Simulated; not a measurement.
# Y3PbO, PBE: a self-consistent calculation at fixed positions

Program: an electronic-structure code (development build), plane waves with its own PAW datasets. The cell is a known structure type with other elements put in, then strained and with its atoms displaced. It was generated, and needn't be a real material.

## Input

Lengths are in Å, energies in eV and positions fractional. Keys for the starting density, mixing and convergence are left out.

```yaml
crystal:
  lattice:
    - [4.908431, -0.002956, 0.000617]
    - [-0.002956, 4.899585, -0.001386]
    - [0.000617, -0.001386, 4.906556]
  atoms:
    - { symbol: "Y", position: [0.507192, 0.011438, 0.998217] }
    - { symbol: "Y", position: [0.995678, 0.494916, 0.001595] }
    - { symbol: "Y", position: [0.9955, 0.999844, 0.505516] }
    - { symbol: Pb, position: [0.47829, 0.500545, 0.507859] }
    - { symbol: O, position: [0.001034, 0.993886, 0.984696] }
kpoints:
  mp_grid: { grid: [4, 4, 4], shift: [0.0, 0.0, 0.0] }
magnetization:
  spin_polarized: false
scf:
  occupations: { method: fermi_dirac }
  lower_state_search: "off"
hamiltonian:
  pseudopotentials: { kind: paw }
  xc: pbe
basis:
  ecutwfc: 420
```

## Result

- Free energy: -24024.1095 eV per cell, -4804.8219 eV per atom (its zero depends on the PAW datasets)
- Energy extrapolated to zero smearing: -24024.0424 eV per cell
- Valence electrons: 53
- k-points at the start of the run: 36
- Spin: not polarised

Electrons near each atom are the smooth valence density's integral over a sphere (radii in Å: Y 1.40, Pb 1.40, O 0.95). The spheres may overlap, only waves up to 11 Å⁻¹ are summed, and the values aren't ionic charges.

| Atom | Electrons |
|---|---|
| Y 1 | 8.94 |
| Y 2 | 8.94 |
| Y 3 | 8.94 |
| Pb 4 | 12.12 |
| O 5 | 5.65 |

Long-wave Fourier components of the smooth valence density, as its integral over the cell times exp(-iG·r), in electrons:

| h k l | d, Å | Re | Im |
|---|---|---|---|
| 1 0 0 | 4.908 | 2.55 | -0.71 |
| 0 0 1 | 4.907 | 2.44 | 1.34 |
| 0 1 0 | 4.900 | 2.42 | -0.60 |
| 1 0 1 | 3.471 | 7.28 | 1.54 |
| 1 -1 0 | 3.470 | 7.24 | 1.02 |
| 1 0 -1 | 3.470 | 7.17 | 1.28 |
| 0 1 -1 | 3.468 | 7.30 | -0.88 |
| 0 1 1 | 3.466 | 7.26 | -0.10 |
| 1 1 0 | 3.466 | 7.30 | 1.83 |
| 1 -1 1 | 2.834 | -17.3 | -0.48 |
| 1 -1 -1 | 2.832 | -17.3 | -2.33 |
| 1 1 -1 | 2.831 | -17.2 | -1.57 |
| 1 1 1 | 2.830 | -17.3 | 0.28 |
| 2 0 0 | 2.454 | 21.6 | 1.61 |

This state isn't known to be the ground state.
